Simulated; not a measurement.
# SBi2Sb2, r2SCAN: a self-consistent calculation at fixed positions

Program: an electronic-structure code (development build), plane waves with its own PAW datasets. The cell is a crystal's, with a point defect. It was generated, and needn't be a real material.

## Input

Lengths are in Å, energies in eV and positions fractional. Keys for the starting density, mixing and convergence are left out.

```yaml
crystal:
  lattice:
    - [0.919065, -4.139406, -0.026438]
    - [0.891001, -2.004066, -3.586805]
    - [9.281393, 4.078743, 0.068333]
  atoms:
    - { symbol: S, position: [0.923366, 0.106027, 0.981323] }
    - { symbol: Bi, position: [0.827812, 0.693685, 0.166478] }
    - { symbol: Sb, position: [0.281377, 0.296282, 0.787457] }
    - { symbol: Bi, position: [0.614329, 0.206383, 0.366752] }
    - { symbol: Sb, position: [0.485459, 0.762141, 0.667129] }
kpoints:
  mp_grid: { grid: [5, 5, 2], shift: [0.5, 0.0, 0.0] }
magnetization:
  spin_polarized: false
scf:
  occupations: { method: fermi_dirac }
  lower_state_search: "off"
hamiltonian:
  pseudopotentials: { kind: paw }
  xc: r2scan
basis:
  ecutwfc: 500
```

## Result

- Free energy: -38724.1010 eV per cell, -7744.8202 eV per atom (its zero depends on the PAW datasets)
- Energy extrapolated to zero smearing: -38724.0448 eV per cell
- Valence electrons: 66
- k-points at the start of the run: 26
- Spin: not polarised

Electrons near each atom are the smooth valence density's integral over a sphere (radii in Å: S 1.32, Bi 1.40, Sb 1.40). The spheres may overlap, only waves up to 11 Å⁻¹ are summed, and the values aren't ionic charges.

| Atom | Electrons |
|---|---|
| S 1 | 5.19 |
| Bi 2 | 12.75 |
| Sb 3 | 13.24 |
| Bi 4 | 12.81 |
| Sb 5 | 13.31 |

Long-wave Fourier components of the smooth valence density, as its integral over the cell times exp(-iG·r), in electrons:

| h k l | d, Å | Re | Im |
|---|---|---|---|
| 0 0 1 | 9.879 | -0.56 | 4.11 |
| 0 0 2 | 4.939 | -19.1 | -2.33 |
| 1 1 0 | 3.652 | -10.7 | 3.72 |
| 1 0 -1 | 3.597 | -7.46 | 8.57 |
| 0 1 0 | 3.576 | -0.23 | -1.87 |
| 1 1 -1 | 3.561 | -17.6 | 3.64 |
| 1 0 0 | 3.538 | -11.6 | 4.98 |
| 0 1 1 | 3.494 | -0.05 | 0.08 |
| 1 1 1 | 3.305 | 5.06 | -2.45 |
| 0 0 3 | 3.293 | 4.60 | -11.3 |
| 0 1 -1 | 3.245 | -3.30 | 1.79 |
| 1 0 -2 | 3.242 | 3.54 | 7.59 |
| 1 0 1 | 3.116 | 32.2 | -8.46 |
| 1 1 -2 | 3.112 | 29.6 | -8.45 |

This state isn't known to be the ground state.
